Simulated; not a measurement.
# EuRbO2, r2SCAN +U with spin-orbit coupling: a self-consistent calculation at fixed positions

Program: an electronic-structure code (development build), plane waves with its own PAW datasets. The cell is strained, with displaced atoms. It was generated, and needn't be a real material.

## Input

Lengths are in Å, energies in eV and positions fractional. Keys for the starting density, mixing and convergence are left out.

```yaml
crystal:
  lattice:
    - [3.6018, 0.018569, -0.001458]
    - [-1.784819, 3.142656, 0.001809]
    - [-1.798197, 1.043635, 6.468601]
  atoms:
    - { symbol: Eu, position: [0.497745, 0.498086, 0.490699], spin: 7, spin_axis: [0.99999, 0.00516, -0.0004] }
    - { symbol: Rb, position: [0.031931, 0.041158, 0.998384] }
    - { symbol: O, position: [0.212151, 0.733838, 0.658196] }
    - { symbol: O, position: [0.748204, 0.185818, 0.33052] }
kpoints:
  mp_grid: { grid: [6, 6, 3], shift: [0.5, 0.5, 0.5] }
magnetization:
  noncollinear: true
  spin_orbit: true
scf:
  occupations: { method: fermi_dirac }
hamiltonian:
  pseudopotentials: { kind: paw_fr }
  xc: r2scan
  hubbard:
    projectors: all-electron-ortho-atomic
    sites: [{ species: Eu, l: f, u: 5.85, j: 0.99 }]
basis:
  ecutwfc: 500
```

## Result

- Free energy: -13177.6955 eV per cell, -3294.4239 eV per atom (its zero depends on the PAW datasets)
- Energy extrapolated to zero smearing: -13177.6955 eV per cell
- Valence electrons: 38
- k-points at the start of the run: 108
- Spin: spinor wavefunctions, with every site's spin moment under 0.01 μB

Electrons near each atom are the smooth valence density's integral over a sphere (radii in Å: Eu 1.40, Rb 1.40, O 0.95). The spheres may overlap, only waves up to 11 Å⁻¹ are summed, and the values aren't ionic charges.

| Atom | Electrons |
|---|---|
| Eu 1 | 14.77 |
| Rb 2 | 7.50 |
| O 3 | 5.69 |
| O 4 | 5.70 |

Eigenvalues of the Hubbard occupation matrices (spin and orbital together):

- Eu 1 4f: 0.00 0.00 0.01 0.01 0.01 0.01 0.04 0.04 1.00 1.00 1.00 1.00 1.00 1.00

Long-wave Fourier components of the smooth valence density, as its integral over the cell times exp(-iG·r), in electrons:

| h k l | d, Å | Re | Im |
|---|---|---|---|
| 0 0 1 | 6.468 | -13.2 | -0.98 |
| 0 0 2 | 3.234 | 10.1 | 0.96 |
| 0 1 0 | 3.111 | -4.20 | -0.89 |
| 1 0 0 | 3.101 | -4.46 | -0.87 |
| 1 -1 -1 | 3.075 | -2.85 | 0.33 |
| 0 1 1 | 2.998 | 5.35 | -2.78 |
| 1 0 -1 | 2.989 | 5.19 | -2.04 |
| 1 -1 0 | 2.964 | 4.76 | 1.39 |
| 0 1 -1 | 2.642 | 18.2 | 0.10 |
| 1 0 1 | 2.636 | 18.4 | 1.03 |
| 1 -1 -2 | 2.621 | 17.4 | -1.97 |
| 0 1 2 | 2.447 | 1.10 | 0.26 |
| 1 0 -2 | 2.442 | 1.57 | 0.48 |
| 1 -1 1 | 2.427 | 0.78 | -0.77 |

This state isn't known to be the ground state.
